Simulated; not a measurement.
# O7Zn2V2, r2SCAN +U: a self-consistent calculation at fixed positions

Program: an electronic-structure code (development build), plane waves with its own PAW datasets. The cell is strained, with displaced atoms. It was generated, and needn't be a real material.

## Input

Lengths are in Å, energies in eV and positions fractional. Keys for the starting density, mixing and convergence are left out.

```yaml
crystal:
  lattice:
    - [3.48429441, 4.27836927, 0.07347103]
    - [3.44840021, -4.2488846, 0.01599357]
    - [1.51625464, -0.02583598, -4.77546371]
  atoms:
    - { symbol: O, position: [0.41326379, 0.42691938, 0.79865736], spin: 0.0 }
    - { symbol: O, position: [0.59102007, 0.59831558, 0.18193292], spin: 0.0 }
    - { symbol: O, position: [0.37909767, 0.05716915, 0.29929451], spin: 0.0 }
    - { symbol: O, position: [0.95164993, 0.68012201, 0.70003807], spin: 0.0 }
    - { symbol: O, position: [0.6377026, 0.92288334, 0.70229009], spin: 0.0 }
    - { symbol: O, position: [0.0385511, 0.37114918, 0.3003919], spin: 0.0 }
    - { symbol: Zn, position: [0.31075485, 0.66925066, 0.50798951], spin: 0.0 }
    - { symbol: Zn, position: [0.68052037, 0.343433, 0.49785227], spin: 0.0 }
    - { symbol: V, position: [0.23369467, 0.18517795, 0.11739356], spin: 2.0 }
    - { symbol: V, position: [0.77508712, 0.79284466, 0.90335498], spin: 2.0 }
    - { symbol: O, position: [0.00800322, 0.00928851, 0.00249159], spin: 0.0 }
kpoints:
  mp_grid: { grid: [4, 4, 4], shift: [0.5, 0.5, 0.0] }
magnetization:
  spin_polarized: true
scf:
  occupations: { method: fermi_dirac }
hamiltonian:
  pseudopotentials: { kind: paw }
  xc: r2scan
  hubbard:
    projectors: all-electron-ortho-atomic
    sites: [{ species: V, l: d, u_eff: 3.3 }]
basis:
  ecutwfc: 500
```

## Result

- Free energy: -16460.9498 eV per cell, -1496.4500 eV per atom (its zero depends on the PAW datasets)
- Energy extrapolated to zero smearing: -16460.9498 eV per cell
- Valence electrons: 92
- k-points at the start of the run: 32
- Spin: collinear, with every site's spin moment under 0.01 μB

Electrons near each atom are the smooth valence density's integral over a sphere (radii in Å: O 0.95, Zn 1.40, V 1.40). The spheres may overlap, only waves up to 11 Å⁻¹ are summed, and the values aren't ionic charges.

| Atom | Electrons |
|---|---|
| O 1 | 5.72 |
| O 2 | 5.88 |
| O 3 | 6.03 |
| O 4 | 5.88 |
| O 5 | 5.95 |
| O 6 | 5.64 |
| Zn 7 | 11.19 |
| Zn 8 | 11.15 |
| V 9 | 15.08 |
| V 10 | 16.31 |
| O 11 | 5.90 |

Long-wave Fourier components of the smooth valence density, as the integral over the cell of the density times exp(-iG·r), in electrons:

| h k l | d, Å | Re | Im |
|---|---|---|---|
| 1 0 0 | 5.267 | -6.07 | 0.33 |
| 0 1 0 | 5.206 | -3.84 | 2.99 |
| 0 0 1 | 4.794 | -1.20 | -0.43 |
| 1 -1 0 | 4.263 | 17.2 | -1.99 |
| 0 1 1 | 4.033 | -3.19 | -0.25 |
| 1 0 1 | 4.018 | -5.36 | 0.80 |
| 1 1 0 | 3.317 | -5.11 | -0.91 |
| 1 0 -1 | 3.208 | 23.7 | 0.76 |
| 1 -1 -1 | 3.207 | 35.5 | -1.98 |
| 1 1 1 | 3.197 | -39.6 | 0.88 |
| 0 1 -1 | 3.173 | 30.8 | 1.19 |
| 1 -1 1 | 3.165 | 29.5 | 1.78 |
| 2 0 0 | 2.634 | -10.6 | 0.13 |
| 2 -1 0 | 2.624 | 7.19 | 1.62 |

This state isn't known to be the ground state.
